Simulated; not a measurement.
# Ag4Na2, PBE: a self-consistent calculation at fixed positions

Program: an electronic-structure code (development build), plane waves with its own PAW datasets. The cell is a slab in vacuum. It was generated, and needn't be a real material.

## Input

Lengths are in Å, energies in eV and positions fractional. Keys for the starting density, mixing and convergence are left out.

```yaml
crystal:
  lattice:
    - [5.774269, 0.0, 0.0]
    - [2.782038, -4.774466, 0.0]
    - [0.0, 0.0, 14.662495]
  atoms:
    - { symbol: Ag, position: [0.90655, 0.940123, 0.255565] }
    - { symbol: Ag, position: [0.437057, 0.852217, 0.248306] }
    - { symbol: Ag, position: [0.874763, 0.423732, 0.255188] }
    - { symbol: Ag, position: [0.654915, 0.772006, 0.10258] }
    - { symbol: Na, position: [0.087109, 0.989518, 0.029379] }
    - { symbol: Na, position: [0.418833, 0.346297, 0.145445] }
kpoints:
  mp_grid: { grid: [4, 4, 1], shift: [0.0, 0.5, 0.0] }
magnetization:
  spin_polarized: false
scf:
  occupations: { method: fermi_dirac }
  lower_state_search: "off"
hamiltonian:
  pseudopotentials: { kind: paw }
  xc: pbe
basis:
  ecutwfc: 420
```

## Result

- Free energy: -33332.5512 eV per cell, -5555.4252 eV per atom (its zero depends on the PAW datasets)
- Energy extrapolated to zero smearing: -33332.5235 eV per cell
- Valence electrons: 94
- k-points at the start of the run: 8
- Spin: not polarised

Electrons near each atom are the smooth valence density's integral over a sphere (radii in Å: Ag 1.40, Na 1.40). The spheres may overlap, only waves up to 11 Å⁻¹ are summed, and the values aren't ionic charges.

| Atom | Electrons |
|---|---|
| Ag 1 | 18.00 |
| Ag 2 | 18.18 |
| Ag 3 | 18.11 |
| Ag 4 | 18.11 |
| Na 5 | 8.17 |
| Na 6 | 8.27 |

Long-wave Fourier components of the smooth valence density, as its integral over the cell times exp(-iG·r), in electrons:

| h k l | d, Å | Re | Im |
|---|---|---|---|
| 0 0 1 | 14.662 | 27.8 | -75.7 |
| 0 0 2 | 7.331 | -42.2 | -26.1 |
| 1 0 0 | 4.989 | 0.56 | 19.9 |
| 1 1 0 | 4.893 | -6.55 | -20.8 |
| 0 0 3 | 4.888 | -3.62 | 25.9 |
| 0 1 0 | 4.774 | 15.8 | 21.4 |
| 1 0 1 | 4.723 | 12.2 | 3.35 |
| 1 0 -1 | 4.723 | -24.1 | 4.00 |
| 1 1 1 | 4.641 | -20.9 | 1.65 |
| 1 1 -1 | 4.641 | 11.7 | -10.8 |
| 0 1 1 | 4.540 | 22.2 | -0.04 |
| 0 1 -1 | 4.540 | -9.02 | 18.8 |
| 1 0 2 | 4.125 | 1.51 | 1.58 |
| 1 0 -2 | 4.125 | -9.90 | -26.3 |

This state isn't known to be the ground state.
